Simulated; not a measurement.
# As8Lu6, PBE: a self-consistent calculation at fixed positions

Program: an electronic-structure code (development build), plane waves with its own PAW datasets. The cell is a known structure type with other elements put in, at an estimated volume. It was generated, and needn't be a real material.

## Input

Lengths are in Å, energies in eV and positions fractional. Keys for the starting density, mixing and convergence are left out.

```yaml
crystal:
  lattice:
    - [-7.15456, 0.0, 2.878216]
    - [0.0, 0.0, 5.756432]
    - [0.0, 8.625006, 2.878216]
  atoms:
    - { symbol: As, position: [0.8284, 0.8438, 0.9942] }
    - { symbol: As, position: [0.1716, 0.6664, 0.0058] }
    - { symbol: As, position: [0.6716, 0.9222, 0.4942] }
    - { symbol: As, position: [0.3284, 0.088, 0.5058] }
    - { symbol: As, position: [0.3278, 0.3978, 0.841] }
    - { symbol: As, position: [0.6722, 0.5666, 0.159] }
    - { symbol: As, position: [0.1722, 0.9756, 0.341] }
    - { symbol: As, position: [0.8278, 0.4888, 0.659] }
    - { symbol: Lu, position: [0.0, 0.25, 0.0] }
    - { symbol: Lu, position: [0.5, 0.5, 0.5] }
    - { symbol: Lu, position: [0.496, 0.1418, 0.165] }
    - { symbol: Lu, position: [0.504, 0.8028, 0.835] }
    - { symbol: Lu, position: [0.004, 0.8878, 0.665] }
    - { symbol: Lu, position: [0.996, 0.5568, 0.335] }
kpoints:
  mp_grid: { grid: [3, 4, 2], shift: [0.5, 0.0, 0.0] }
magnetization:
  spin_polarized: false
scf:
  occupations: { method: fermi_dirac }
  lower_state_search: "off"
hamiltonian:
  pseudopotentials: { kind: paw }
  xc: pbe
basis:
  ecutwfc: 420
```

## Result

- Free energy: -127252.7909 eV per cell, -9089.4851 eV per atom (its zero depends on the PAW datasets)
- Energy extrapolated to zero smearing: -127252.6420 eV per cell
- Valence electrons: 270
- k-points at the start of the run: 14
- Spin: not polarised

Electrons near each atom are the smooth valence density's integral over a sphere (radii in Å: As 1.40, Lu 1.40). The spheres may overlap, only waves up to 11 Å⁻¹ are summed, and the values aren't ionic charges.

| Atom | Electrons |
|---|---|
| As 1 | 14.22 |
| As 2 | 14.22 |
| As 3 | 14.22 |
| As 4 | 14.22 |
| As 5 | 14.12 |
| As 6 | 14.12 |
| As 7 | 14.12 |
| As 8 | 14.12 |
| Lu 9 | 22.73 |
| Lu 10 | 22.73 |
| Lu 11 | 22.73 |
| Lu 12 | 22.73 |
| Lu 13 | 22.73 |
| Lu 14 | 22.73 |

Long-wave Fourier components of the smooth valence density, as its integral over the cell times exp(-iG·r), in electrons:

| h k l | d, Å | Re | Im |
|---|---|---|---|
| 1 0 1 | 5.507 | 10.6 | 0.00 |
| 1 0 -1 | 5.507 | 10.6 | 0.00 |
| 0 1 0 | 5.102 | -3.95 | 23.1 |
| 0 1 1 | 5.102 | -23.1 | -3.94 |
| 1 1 0 | 5.102 | -23.0 | -3.94 |
| 1 1 1 | 5.102 | -3.94 | 23.1 |
| 0 0 2 | 4.312 | 29.5 | 0.00 |
| 0 1 2 | 3.913 | -14.5 | -21.8 |
| 0 1 -1 | 3.913 | 21.8 | -14.5 |
| 1 1 2 | 3.913 | 21.8 | -14.5 |
| 1 1 -1 | 3.913 | -14.5 | -21.8 |
| 1 0 2 | 3.693 | 31.7 | 0.00 |
| 1 0 -2 | 3.693 | -31.7 | 0.00 |
| 1 -1 0 | 3.592 | 15.5 | -18.4 |

This state isn't known to be the ground state.
